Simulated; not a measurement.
# Mn6Rh2O4K2Co2, a composed functional: a self-consistent calculation at fixed positions

Program: an electronic-structure code (development build), plane waves with its own PAW datasets. The cell is a stack of two films. It was generated, and needn't be a real material.

## Input

Lengths are in Å, energies in eV and positions fractional. Keys for the starting density, mixing and convergence are left out.

```yaml
crystal:
  lattice:
    - [3.861551, 0.00493, 0.029574]
    - [-0.00493, -3.840976, -0.080312]
    - [0.125996, 0.342163, 15.878259]
  atoms:
    - { symbol: Mn, position: [0.711169, 0.168281, 0.061161] }
    - { symbol: Mn, position: [0.724842, 0.187602, 0.294941] }
    - { symbol: Mn, position: [0.236984, 0.705875, 0.054224] }
    - { symbol: Mn, position: [0.230583, 0.669567, 0.294437] }
    - { symbol: Mn, position: [0.728171, 0.696588, 0.173551] }
    - { symbol: Mn, position: [0.731208, 0.688506, 0.410678] }
    - { symbol: Rh, position: [0.23114, 0.183014, 0.175856] }
    - { symbol: Rh, position: [0.227372, 0.186617, 0.411103] }
    - { symbol: O, position: [0.217947, 0.383478, 0.726664] }
    - { symbol: O, position: [0.715762, 0.876447, 0.726921] }
    - { symbol: K, position: [0.207206, 0.871707, 0.563862] }
    - { symbol: K, position: [0.706584, 0.385324, 0.89448] }
    - { symbol: Co, position: [0.209271, 0.886447, 0.764757] }
    - { symbol: Co, position: [0.728762, 0.384625, 0.693618] }
    - { symbol: O, position: [0.23228, 0.892762, 0.884312] }
    - { symbol: O, position: [0.721952, 0.377461, 0.573571] }
kpoints:
  mp_grid: { grid: [5, 5, 2], shift: [0.0, 0.0, 0.5] }
magnetization:
  spin_polarized: false
scf:
  occupations: { method: fermi_dirac }
  lower_state_search: "off"
hamiltonian:
  pseudopotentials: { kind: paw }
  xc:
    exchange: { pbe: { weight: 1.0, kappa: 0.776, mu: 0.1953 } }
    correlation: pbe
basis:
  ecutwfc: 420
```

## Result

- Free energy: -51657.1135 eV per cell, -3228.5696 eV per atom (its zero depends on the PAW datasets)
- Energy extrapolated to zero smearing: -51656.6579 eV per cell
- Valence electrons: 200
- k-points at the start of the run: 25
- Spin: not polarised

Electrons near each atom are the smooth valence density's integral over a sphere (radii in Å: Mn 1.40, Rh 1.40, O 0.95, K 1.40, Co 1.39). The spheres may overlap, only waves up to 11 Å⁻¹ are summed, and the values aren't ionic charges.

| Atom | Electrons |
|---|---|
| Mn 1 | 14.35 |
| Mn 2 | 14.51 |
| Mn 3 | 14.23 |
| Mn 4 | 14.51 |
| Mn 5 | 14.50 |
| Mn 6 | 14.27 |
| Rh 7 | 16.28 |
| Rh 8 | 16.14 |
| O 9 | 5.62 |
| O 10 | 5.62 |
| K 11 | 7.95 |
| K 12 | 7.91 |
| Co 13 | 16.98 |
| Co 14 | 17.08 |
| O 15 | 5.48 |
| O 16 | 5.47 |

Long-wave Fourier components of the smooth valence density, as its integral over the cell times exp(-iG·r), in electrons:

| h k l | d, Å | Re | Im |
|---|---|---|---|
| 0 0 1 | 15.866 | -0.94 | -24.0 |
| 0 0 2 | 7.933 | -34.6 | -8.65 |
| 0 0 3 | 5.289 | 11.4 | -37.4 |
| 0 0 4 | 3.967 | 1.05 | 4.89 |
| 1 0 0 | 3.861 | -0.80 | -1.85 |
| 0 1 0 | 3.838 | 3.06 | -0.60 |
| 0 1 -1 | 3.767 | 7.82 | 5.25 |
| 1 0 1 | 3.765 | -3.21 | -1.90 |
| 1 0 -1 | 3.738 | -2.02 | -6.57 |
| 0 1 1 | 3.695 | 4.47 | 3.46 |
| 0 1 -2 | 3.514 | 5.49 | -4.91 |
| 1 0 2 | 3.493 | 8.69 | 4.03 |
| 1 0 -2 | 3.451 | -13.4 | 0.01 |
| 0 1 2 | 3.399 | -5.77 | 5.05 |

This state isn't known to be the ground state.
